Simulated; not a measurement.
# CaF6Pd, PBEsol with spin-orbit coupling: a self-consistent calculation at fixed positions

Program: an electronic-structure code (development build), plane waves with its own PAW datasets. The cell is strained, with displaced atoms. It was generated, and needn't be a real material.

## Input

Lengths are in Å, energies in eV and positions fractional. Keys for the starting density, mixing and convergence are left out.

```yaml
crystal:
  lattice:
    - [2.6035, 4.467016, 0.037521]
    - [-2.666172, 4.503199, -0.001569]
    - [-2.608652, 1.532574, 4.82903]
  atoms:
    - { symbol: Ca, position: [0.477145, 0.021795, 0.490842] }
    - { symbol: F, position: [0.281926, 0.817781, 0.810807] }
    - { symbol: F, position: [0.911728, 0.47398, 0.792201] }
    - { symbol: F, position: [0.625162, 0.103081, 0.783144] }
    - { symbol: F, position: [0.775408, 0.145769, 0.236588] }
    - { symbol: F, position: [0.116919, 0.497464, 0.22851] }
    - { symbol: F, position: [0.352573, 0.901381, 0.215656] }
    - { symbol: Pd, position: [0.995432, 0.974951, 0.986626], spin: 1, spin_axis: [-0.45778, 0.26894, 0.84742] }
kpoints:
  mp_grid: { grid: [4, 5, 4], shift: [0.0, 0.0, 0.5] }
magnetization:
  noncollinear: true
  spin_orbit: true
scf:
  occupations: { method: fermi_dirac }
hamiltonian:
  pseudopotentials: { kind: paw_fr }
  xc: pbesol
basis:
  ecutwfc: 420
```

## Result

- Free energy: -13505.3710 eV per cell, -1688.1714 eV per atom (its zero depends on the PAW datasets)
- Energy extrapolated to zero smearing: -13505.3702 eV per cell
- Valence electrons: 70
- k-points at the start of the run: 80
- Spin: spinor wavefunctions, with every site's spin moment under 0.01 μB

Electrons near each atom are the smooth valence density's integral over a sphere (radii in Å: Ca 1.40, F 0.96, Pd 1.40). The spheres may overlap, only waves up to 11 Å⁻¹ are summed, and the values aren't ionic charges.

| Atom | Electrons |
|---|---|
| Ca 1 | 8.89 |
| F 2 | 6.72 |
| F 3 | 6.59 |
| F 4 | 6.71 |
| F 5 | 6.63 |
| F 6 | 6.70 |
| F 7 | 6.65 |
| Pd 8 | 17.71 |

Long-wave Fourier components of the smooth valence density, as its integral over the cell times exp(-iG·r), in electrons:

| h k l | d, Å | Re | Im |
|---|---|---|---|
| 0 0 1 | 4.842 | 15.2 | 0.13 |
| 0 1 1 | 4.349 | 5.23 | 3.99 |
| 1 0 0 | 4.333 | 8.39 | -2.03 |
| 1 1 0 | 4.275 | 6.65 | 1.74 |
| 0 1 0 | 3.884 | 23.6 | 0.64 |
| 1 1 1 | 3.830 | 21.7 | 0.94 |
| 1 0 -1 | 3.806 | 24.1 | 0.46 |
| 1 0 1 | 2.854 | 12.0 | -0.98 |
| 0 1 2 | 2.831 | 11.6 | 4.63 |
| 1 1 -1 | 2.811 | 14.3 | 0.50 |
| 1 -1 -1 | 2.634 | 1.24 | 0.81 |
| 1 2 1 | 2.616 | -0.91 | 3.57 |
| 2 1 0 | 2.585 | 0.47 | 3.50 |
| 0 1 -1 | 2.462 | 7.15 | 3.57 |

This state isn't known to be the ground state.
